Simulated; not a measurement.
# Ba2NO6Fe, a composed functional: a self-consistent calculation at fixed positions

Program: an electronic-structure code (development build), plane waves with its own PAW datasets. The cell is a known structure type with other elements put in, at an estimated volume. It was generated, and needn't be a real material.

## Input

Lengths are in Å, energies in eV and positions fractional. Keys for the starting density, mixing and convergence are left out.

```yaml
crystal:
  lattice:
    - [0.0, 3.967023, 3.967023]
    - [3.967023, 0.0, 3.967023]
    - [3.967023, 3.967023, 0.0]
  atoms:
    - { symbol: Ba, position: [0.25, 0.25, 0.25] }
    - { symbol: Ba, position: [0.75, 0.75, 0.75] }
    - { symbol: "N", position: [0.0, 0.0, 0.0] }
    - { symbol: O, position: [0.7682, 0.2318, 0.2318] }
    - { symbol: O, position: [0.2318, 0.7682, 0.2318] }
    - { symbol: O, position: [0.2318, 0.7682, 0.7682] }
    - { symbol: O, position: [0.7682, 0.2318, 0.7682] }
    - { symbol: O, position: [0.2318, 0.2318, 0.7682] }
    - { symbol: O, position: [0.7682, 0.7682, 0.2318] }
    - { symbol: Fe, position: [0.5, 0.5, 0.5] }
kpoints:
  mp_grid: { grid: [4, 4, 4], shift: [0.0, 0.0, 0.0] }
magnetization:
  spin_polarized: false
scf:
  occupations: { method: fermi_dirac, width: 0.0276 }
  lower_state_search: "off"
hamiltonian:
  pseudopotentials: { kind: paw }
  xc: { exchange: { b88: 0.14, rpbe: 0.86 }, correlation: pbe }
basis:
  ecutwfc: 420
```

## Result

- Free energy: -20199.3073 eV per cell, -2019.9307 eV per atom (its zero depends on the PAW datasets)
- Energy extrapolated to zero smearing: -20199.2954 eV per cell
- Valence electrons: 77
- k-points at the start of the run: 8
- Spin: not polarised

Electrons near each atom are the smooth valence density's integral over a sphere (radii in Å: Ba 1.40, N 1.02, O 0.95, Fe 1.40). The spheres may overlap, only waves up to 11 Å⁻¹ are summed, and the values aren't ionic charges.

| Atom | Electrons |
|---|---|
| Ba 1 | 7.44 |
| Ba 2 | 7.44 |
| N 3 | 4.28 |
| O 4 | 5.50 |
| O 5 | 5.50 |
| O 6 | 5.50 |
| O 7 | 5.50 |
| O 8 | 5.50 |
| O 9 | 5.50 |
| Fe 10 | 15.44 |

Long-wave Fourier components of the smooth valence density, as its integral over the cell times exp(-iG·r), in electrons:

| h k l | d, Å | Re | Im |
|---|---|---|---|
| 0 0 1 | 4.581 | -5.88 | 0.00 |
| 0 1 0 | 4.581 | -5.88 | 0.00 |
| 1 0 0 | 4.581 | -5.88 | 0.00 |
| 1 1 1 | 4.581 | -5.88 | 0.00 |
| 0 1 1 | 3.967 | 16.3 | 0.00 |
| 1 0 1 | 3.967 | 16.3 | 0.00 |
| 1 1 0 | 3.967 | 16.3 | 0.00 |
| 0 1 -1 | 2.805 | 11.6 | 0.00 |
| 1 0 -1 | 2.805 | 11.6 | 0.00 |
| 1 1 2 | 2.805 | 11.6 | 0.00 |
| 1 2 1 | 2.805 | 11.6 | 0.00 |
| 1 -1 0 | 2.805 | 11.6 | 0.00 |
| 2 1 1 | 2.805 | 11.6 | 0.00 |
| 1 1 -1 | 2.392 | -8.20 | 0.00 |

This state isn't known to be the ground state.
